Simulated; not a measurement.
# Cl4Te4Cd6, r2SCAN: a self-consistent calculation at fixed positions

Program: an electronic-structure code (development build), plane waves with its own PAW datasets. The cell is a known structure type with other elements put in, at an estimated volume. It was generated, and needn't be a real material.

## Input

Lengths are in Å, energies in eV and positions fractional. Keys for the starting density, mixing and convergence are left out.

```yaml
crystal:
  lattice:
    - [-4.655337, 4.655337, 4.655337]
    - [4.655337, -4.655337, 4.655337]
    - [4.655337, 4.655337, -4.655337]
  atoms:
    - { symbol: Cl, position: [0.05, 0.05, 0.05] }
    - { symbol: Cl, position: [0.5, 0.0, 0.45] }
    - { symbol: Cl, position: [0.45, 0.5, 0.0] }
    - { symbol: Cl, position: [0.0, 0.45, 0.5] }
    - { symbol: Te, position: [0.56, 0.56, 0.56] }
    - { symbol: Te, position: [0.5, 0.0, 0.94] }
    - { symbol: Te, position: [0.94, 0.5, 0.0] }
    - { symbol: Te, position: [0.0, 0.94, 0.5] }
    - { symbol: Cd, position: [0.25, 0.562, 0.312] }
    - { symbol: Cd, position: [0.75, 0.938, 0.188] }
    - { symbol: Cd, position: [0.312, 0.25, 0.562] }
    - { symbol: Cd, position: [0.188, 0.75, 0.938] }
    - { symbol: Cd, position: [0.562, 0.312, 0.25] }
    - { symbol: Cd, position: [0.938, 0.188, 0.75] }
kpoints:
  mp_grid: { grid: [3, 3, 3], shift: [0.0, 0.0, 0.0] }
magnetization:
  spin_polarized: false
scf:
  occupations: { method: fermi_dirac }
  lower_state_search: "off"
hamiltonian:
  pseudopotentials: { kind: paw }
  xc: r2scan
basis:
  ecutwfc: 500
```

## Result

- Free energy: -81933.4854 eV per cell, -5852.3918 eV per atom (its zero depends on the PAW datasets)
- Energy extrapolated to zero smearing: -81933.4854 eV per cell
- Valence electrons: 212
- k-points at the start of the run: 4
- Spin: not polarised

Electrons near each atom are the smooth valence density's integral over a sphere (radii in Å: Cl 1.28, Te 1.40, Cd 1.40). The spheres may overlap, only waves up to 11 Å⁻¹ are summed, and the values aren't ionic charges.

| Atom | Electrons |
|---|---|
| Cl 1 | 6.18 |
| Cl 2 | 6.18 |
| Cl 3 | 6.18 |
| Cl 4 | 6.18 |
| Te 5 | 14.25 |
| Te 6 | 14.25 |
| Te 7 | 14.25 |
| Te 8 | 14.25 |
| Cd 9 | 18.69 |
| Cd 10 | 18.69 |
| Cd 11 | 18.69 |
| Cd 12 | 18.69 |
| Cd 13 | 18.69 |
| Cd 14 | 18.69 |

Long-wave Fourier components of the smooth valence density, as its integral over the cell times exp(-iG·r), in electrons:

| h k l | d, Å | Re | Im |
|---|---|---|---|
| 0 0 1 | 6.584 | 0.00 | -13.2 |
| 0 1 0 | 6.584 | 0.00 | -13.2 |
| 0 1 -1 | 6.584 | 0.00 | 13.2 |
| 1 0 0 | 6.584 | 0.00 | -13.2 |
| 1 0 -1 | 6.584 | 0.00 | -13.2 |
| 1 -1 0 | 6.584 | 0.00 | 13.2 |
| 1 1 -1 | 4.655 | -49.9 | 0.00 |
| 1 -1 1 | 4.655 | -49.9 | 0.00 |
| 1 -1 -1 | 4.655 | -49.9 | 0.00 |
| 0 1 1 | 3.801 | 17.5 | 29.6 |
| 0 1 -2 | 3.801 | 17.5 | 29.6 |
| 0 2 -1 | 3.801 | -17.5 | 29.6 |
| 1 0 1 | 3.801 | 17.5 | 29.6 |
| 1 0 -2 | 3.801 | -17.5 | -29.6 |

This state isn't known to be the ground state.
